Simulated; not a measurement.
# SnMg2, PBE: a self-consistent calculation at fixed positions

Program: an electronic-structure code (development build), plane waves with its own PAW datasets. The cell is strained, with displaced atoms. It was generated, and needn't be a real material.

## Input

Lengths are in Å, energies in eV and positions fractional. Keys for the starting density, mixing and convergence are left out.

```yaml
crystal:
  lattice:
    - [0.07418, 3.467954, 3.62909]
    - [3.506442, 0.088889, 3.614381]
    - [3.368586, 3.315388, 0.226746]
  atoms:
    - { symbol: Sn, position: [0.979255, 0.969192, 0.039388] }
    - { symbol: Mg, position: [0.133871, 0.344182, 0.265583] }
    - { symbol: Mg, position: [0.758186, 0.787257, 0.696965] }
kpoints:
  mp_grid: { grid: [5, 5, 5], shift: [0.0, 0.5, 0.5] }
magnetization:
  spin_polarized: false
scf:
  occupations: { method: fermi_dirac }
  lower_state_search: "off"
hamiltonian:
  pseudopotentials: { kind: paw }
  xc: pbe
basis:
  ecutwfc: 420
```

## Result

- Free energy: -9871.3872 eV per cell, -3290.4624 eV per atom (its zero depends on the PAW datasets)
- Energy extrapolated to zero smearing: -9871.3805 eV per cell
- Valence electrons: 34
- k-points at the start of the run: 63
- Spin: not polarised

Electrons near each atom are the smooth valence density's integral over a sphere (radii in Å: Sn 1.40, Mg 1.40). The spheres may overlap, only waves up to 11 Å⁻¹ are summed, and the values aren't ionic charges.

| Atom | Electrons |
|---|---|
| Sn 1 | 12.50 |
| Mg 2 | 8.94 |
| Mg 3 | 8.96 |

Long-wave Fourier components of the smooth valence density, as its integral over the cell times exp(-iG·r), in electrons:

| h k l | d, Å | Re | Im |
|---|---|---|---|
| 1 1 1 | 4.088 | 10.4 | 0.79 |
| 1 0 0 | 3.980 | 15.7 | 3.31 |
| 0 1 0 | 3.953 | 7.31 | 3.12 |
| 0 0 1 | 3.748 | 6.10 | -2.80 |
| 1 1 0 | 3.497 | -5.85 | 4.08 |
| 0 1 1 | 3.395 | -4.05 | 3.51 |
| 1 0 1 | 3.341 | -4.14 | -7.49 |
| 1 2 1 | 2.515 | 18.5 | -2.81 |
| 2 1 1 | 2.506 | 17.9 | 5.92 |
| 1 -1 0 | 2.408 | 14.3 | 6.93 |
| 1 0 -1 | 2.363 | 16.0 | 4.64 |
| 1 1 2 | 2.355 | 18.3 | 0.89 |
| 0 1 -1 | 2.334 | 16.3 | -3.69 |
| 2 2 1 | 2.171 | 7.73 | 2.19 |

This state isn't known to be the ground state.
